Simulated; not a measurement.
# O8Hg2S2, PBEsol: a self-consistent calculation at fixed positions

Program: an electronic-structure code (development build), plane waves with its own PAW datasets. The cell is strained, with displaced atoms. It was generated, and needn't be a real material.

## Input

Lengths are in Å, energies in eV and positions fractional. Keys for the starting density, mixing and convergence are left out.

```yaml
crystal:
  lattice:
    - [4.746527, -0.003693, 0.013033]
    - [-0.003721, 4.790856, -0.008629]
    - [0.017925, -0.011779, 6.635351]
  atoms:
    - { symbol: O, position: [0.703672, 0.053567, 0.994749] }
    - { symbol: O, position: [0.293524, 0.587516, 0.483506] }
    - { symbol: O, position: [0.35187, 0.667826, 0.010802] }
    - { symbol: O, position: [0.608958, 0.175439, 0.502748] }
    - { symbol: O, position: [0.790382, 0.674847, 0.192121] }
    - { symbol: O, position: [0.819953, 0.654827, 0.818992] }
    - { symbol: O, position: [0.179416, 0.135707, 0.690585] }
    - { symbol: O, position: [0.184988, 0.147402, 0.323654] }
    - { symbol: Hg, position: [0.160561, 0.244647, 0.975562] }
    - { symbol: Hg, position: [0.810085, 0.785082, 0.511169] }
    - { symbol: S, position: [0.662947, 0.733309, 0.008346] }
    - { symbol: S, position: [0.325437, 0.254978, 0.499754] }
kpoints:
  mp_grid: { grid: [4, 4, 3], shift: [0.0, 0.0, 0.0] }
magnetization:
  spin_polarized: false
scf:
  occupations: { method: fermi_dirac, width: 0.0299 }
  lower_state_search: "off"
hamiltonian:
  pseudopotentials: { kind: paw }
  xc: pbesol
basis:
  ecutwfc: 420
```

## Result

- Free energy: -33583.0401 eV per cell, -2798.5867 eV per atom (its zero depends on the PAW datasets)
- Energy extrapolated to zero smearing: -33583.0401 eV per cell
- Valence electrons: 100
- k-points at the start of the run: 26
- Spin: not polarised

Electrons near each atom are the smooth valence density's integral over a sphere (radii in Å: O 0.95, Hg 1.40, S 1.32). The spheres may overlap, only waves up to 11 Å⁻¹ are summed, and the values aren't ionic charges.

| Atom | Electrons |
|---|---|
| O 1 | 5.83 |
| O 2 | 5.72 |
| O 3 | 5.85 |
| O 4 | 6.06 |
| O 5 | 6.05 |
| O 6 | 5.90 |
| O 7 | 5.90 |
| O 8 | 5.96 |
| Hg 9 | 18.58 |
| Hg 10 | 18.50 |
| S 11 | 10.03 |
| S 12 | 9.91 |

Long-wave Fourier components of the smooth valence density, as the integral over the cell of the density times exp(-iG·r), in electrons:

| h k l | d, Å | Re | Im |
|---|---|---|---|
| 0 0 1 | 6.635 | -0.30 | 3.06 |
| 0 1 0 | 4.791 | 5.14 | 1.39 |
| 1 0 0 | 4.747 | 8.44 | 0.54 |
| 0 1 -1 | 3.891 | -5.61 | -12.5 |
| 0 1 1 | 3.878 | -0.72 | -10.3 |
| 1 0 1 | 3.870 | 3.18 | -7.61 |
| 1 0 -1 | 3.850 | 2.00 | -13.4 |
| 1 -1 0 | 3.374 | 34.6 | 5.96 |
| 1 1 0 | 3.369 | -30.9 | 1.52 |
| 0 0 2 | 3.318 | 37.0 | 3.44 |
| 1 -1 1 | 3.016 | -1.43 | 15.1 |
| 1 1 1 | 3.006 | -0.52 | -19.6 |
| 1 1 -1 | 3.002 | -1.77 | -14.7 |
| 1 -1 -1 | 3.000 | -2.91 | 12.0 |

This state isn't known to be the ground state.
